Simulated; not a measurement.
# Mg4N3BRh6P4, PBE: a self-consistent calculation at fixed positions

Program: an electronic-structure code (development build), plane waves with its own PAW datasets. The cell is a stack of two films. It was generated, and needn't be a real material.

## Input

Lengths are in Å, energies in eV and positions fractional. Keys for the starting density, mixing and convergence are left out.

```yaml
crystal:
  lattice:
    - [7.363011, 0.073677, -0.025381]
    - [0.033075, 3.331815, -0.055681]
    - [-0.03507, -0.171382, 10.28094]
  atoms:
    - { symbol: Mg, position: [0.181335, 0.663096, 0.071305] }
    - { symbol: Mg, position: [0.446584, 0.164478, 0.21579] }
    - { symbol: Mg, position: [0.898313, 0.150152, 0.227434] }
    - { symbol: "N", position: [0.188383, 0.167207, 0.229522] }
    - { symbol: "N", position: [0.499709, 0.653072, 0.070045] }
    - { symbol: "N", position: [0.852399, 0.651032, 0.082365] }
    - { symbol: B, position: [0.683313, 0.669386, 0.077375] }
    - { symbol: Rh, position: [0.735623, 0.694025, 0.643157] }
    - { symbol: Rh, position: [0.521607, 0.701022, 0.895071] }
    - { symbol: Rh, position: [0.315264, 0.674245, 0.646537] }
    - { symbol: Rh, position: [0.226532, 0.173137, 0.850006] }
    - { symbol: Rh, position: [0.518826, 0.17494, 0.472277] }
    - { symbol: Rh, position: [0.813642, 0.190044, 0.851058] }
    - { symbol: P, position: [0.530435, 0.193964, 0.719548] }
    - { symbol: Mg, position: [0.020149, 0.172502, 0.525241] }
    - { symbol: P, position: [0.297011, 0.687765, 0.405858] }
    - { symbol: P, position: [0.021584, 0.692759, 0.74209] }
    - { symbol: P, position: [0.744121, 0.673615, 0.405287] }
kpoints:
  mp_grid: { grid: [3, 5, 2], shift: [0.5, 0.5, 0.5] }
magnetization:
  spin_polarized: false
scf:
  occupations: { method: fermi_dirac }
  lower_state_search: "off"
hamiltonian:
  pseudopotentials: { kind: paw }
  xc: pbe
basis:
  ecutwfc: 420
```

## Result

- Free energy: -50448.1728 eV per cell, -2802.6763 eV per atom (its zero depends on the PAW datasets)
- Energy extrapolated to zero smearing: -50448.0130 eV per cell
- Valence electrons: 180
- k-points at the start of the run: 15
- Spin: not polarised

Electrons near each atom are the smooth valence density's integral over a sphere (radii in Å: Mg 1.40, N 1.02, B 1.15, Rh 1.40, P 1.39). The spheres may overlap, only waves up to 11 Å⁻¹ are summed, and the values aren't ionic charges.

| Atom | Electrons |
|---|---|
| Mg 1 | 9.00 |
| Mg 2 | 9.47 |
| Mg 3 | 9.14 |
| N 4 | 4.71 |
| N 5 | 5.32 |
| N 6 | 5.18 |
| B 7 | 4.85 |
| Rh 8 | 16.57 |
| Rh 9 | 16.80 |
| Rh 10 | 16.51 |
| Rh 11 | 16.29 |
| Rh 12 | 16.51 |
| Rh 13 | 16.21 |
| P 14 | 5.28 |
| Mg 15 | 8.90 |
| P 16 | 4.53 |
| P 17 | 4.93 |
| P 18 | 4.65 |

Long-wave Fourier components of the smooth valence density, as its integral over the cell times exp(-iG·r), in electrons:

| h k l | d, Å | Re | Im |
|---|---|---|---|
| 0 0 1 | 10.277 | 1.70 | 31.0 |
| 1 0 0 | 7.362 | -21.0 | -0.89 |
| 1 0 -1 | 6.003 | 8.54 | 1.41 |
| 1 0 1 | 5.967 | 1.97 | -8.21 |
| 0 0 2 | 5.138 | -3.32 | -2.27 |
| 1 0 -2 | 4.226 | -6.93 | 8.15 |
| 1 0 2 | 4.201 | -12.5 | -5.55 |
| 2 0 0 | 3.681 | -7.67 | 9.80 |
| 2 0 -1 | 3.472 | -9.99 | 21.7 |
| 2 0 1 | 3.458 | -5.20 | -23.4 |
| 0 0 3 | 3.425 | -26.1 | 16.8 |
| 0 1 0 | 3.330 | 4.86 | -3.65 |
| 0 1 -1 | 3.199 | 9.27 | 13.4 |
| 0 1 1 | 3.137 | -18.8 | -0.19 |

This state isn't known to be the ground state.
